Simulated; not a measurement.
# Re2Pb2Cl2O8, a composed functional: a self-consistent calculation at fixed positions

Program: an electronic-structure code (development build), plane waves with its own PAW datasets. The cell is strained, with displaced atoms. It was generated, and needn't be a real material.

## Input

Lengths are in Å, energies in eV and positions fractional. Keys for the starting density, mixing and convergence are left out.

```yaml
crystal:
  lattice:
    - [5.737432, 0.010319, -0.018026]
    - [0.017148, 9.549781, -0.009961]
    - [-0.014172, -0.004713, 4.470168]
  atoms:
    - { symbol: Re, position: [0.001675, 0.134871, 0.263814] }
    - { symbol: Re, position: [0.503703, 0.86842, 0.748837] }
    - { symbol: Pb, position: [0.509409, 0.326724, 0.714462] }
    - { symbol: Pb, position: [0.005009, 0.685711, 0.21277] }
    - { symbol: Cl, position: [0.494929, 0.544664, 0.156565] }
    - { symbol: Cl, position: [0.010698, 0.468432, 0.662083] }
    - { symbol: O, position: [0.000444, 0.958593, 0.145976] }
    - { symbol: O, position: [0.498617, 0.046271, 0.645238] }
    - { symbol: O, position: [0.255613, 0.225619, 0.143401] }
    - { symbol: O, position: [0.241166, 0.777058, 0.630867] }
    - { symbol: O, position: [0.741131, 0.219104, 0.137539] }
    - { symbol: O, position: [0.751108, 0.777665, 0.643194] }
    - { symbol: O, position: [0.006162, 0.128664, 0.630546] }
    - { symbol: O, position: [0.501936, 0.865158, 0.126132] }
kpoints:
  mp_grid: { grid: [3, 2, 4], shift: [0.0, 0.5, 0.5] }
magnetization:
  spin_polarized: false
scf:
  occupations: { method: fermi_dirac }
  lower_state_search: "off"
hamiltonian:
  pseudopotentials: { kind: paw }
  xc: { exchange: { b88: 0.51, slater: 0.49 }, correlation: pbe }
basis:
  ecutwfc: 420
```

## Result

- Free energy: -51474.0141 eV per cell, -3676.7153 eV per atom (its zero depends on the PAW datasets)
- Energy extrapolated to zero smearing: -51474.0141 eV per cell
- Valence electrons: 120
- k-points at the start of the run: 12
- Spin: not polarised

Electrons near each atom are the smooth valence density's integral over a sphere (radii in Å: Re 1.40, Pb 1.40, Cl 1.28, O 0.95). The spheres may overlap, only waves up to 11 Å⁻¹ are summed, and the values aren't ionic charges.

| Atom | Electrons |
|---|---|
| Re 1 | 15.61 |
| Re 2 | 15.51 |
| Pb 3 | 11.69 |
| Pb 4 | 11.70 |
| Cl 5 | 6.14 |
| Cl 6 | 6.13 |
| O 7 | 5.68 |
| O 8 | 5.67 |
| O 9 | 5.66 |
| O 10 | 5.64 |
| O 11 | 5.67 |
| O 12 | 5.73 |
| O 13 | 5.83 |
| O 14 | 5.76 |

Long-wave Fourier components of the smooth valence density, as its integral over the cell times exp(-iG·r), in electrons:

| h k l | d, Å | Re | Im |
|---|---|---|---|
| 0 1 0 | 9.550 | 17.9 | 0.75 |
| 1 0 0 | 5.737 | -0.16 | -0.35 |
| 1 1 0 | 4.926 | 0.93 | -4.05 |
| 1 -1 0 | 4.910 | 0.32 | 5.13 |
| 0 2 0 | 4.775 | -17.8 | -0.08 |
| 0 0 1 | 4.470 | -0.81 | 0.06 |
| 0 1 -1 | 4.052 | 3.81 | 0.21 |
| 0 1 1 | 4.045 | -5.09 | -0.92 |
| 1 2 0 | 3.677 | -1.28 | -33.1 |
| 1 -2 0 | 3.664 | 0.36 | 32.2 |
| 1 0 -1 | 3.537 | -1.63 | 28.5 |
| 1 0 1 | 3.515 | -3.77 | -27.3 |
| 1 1 -1 | 3.321 | 2.93 | 14.7 |
| 1 -1 -1 | 3.313 | 2.90 | 13.7 |

This state isn't known to be the ground state.
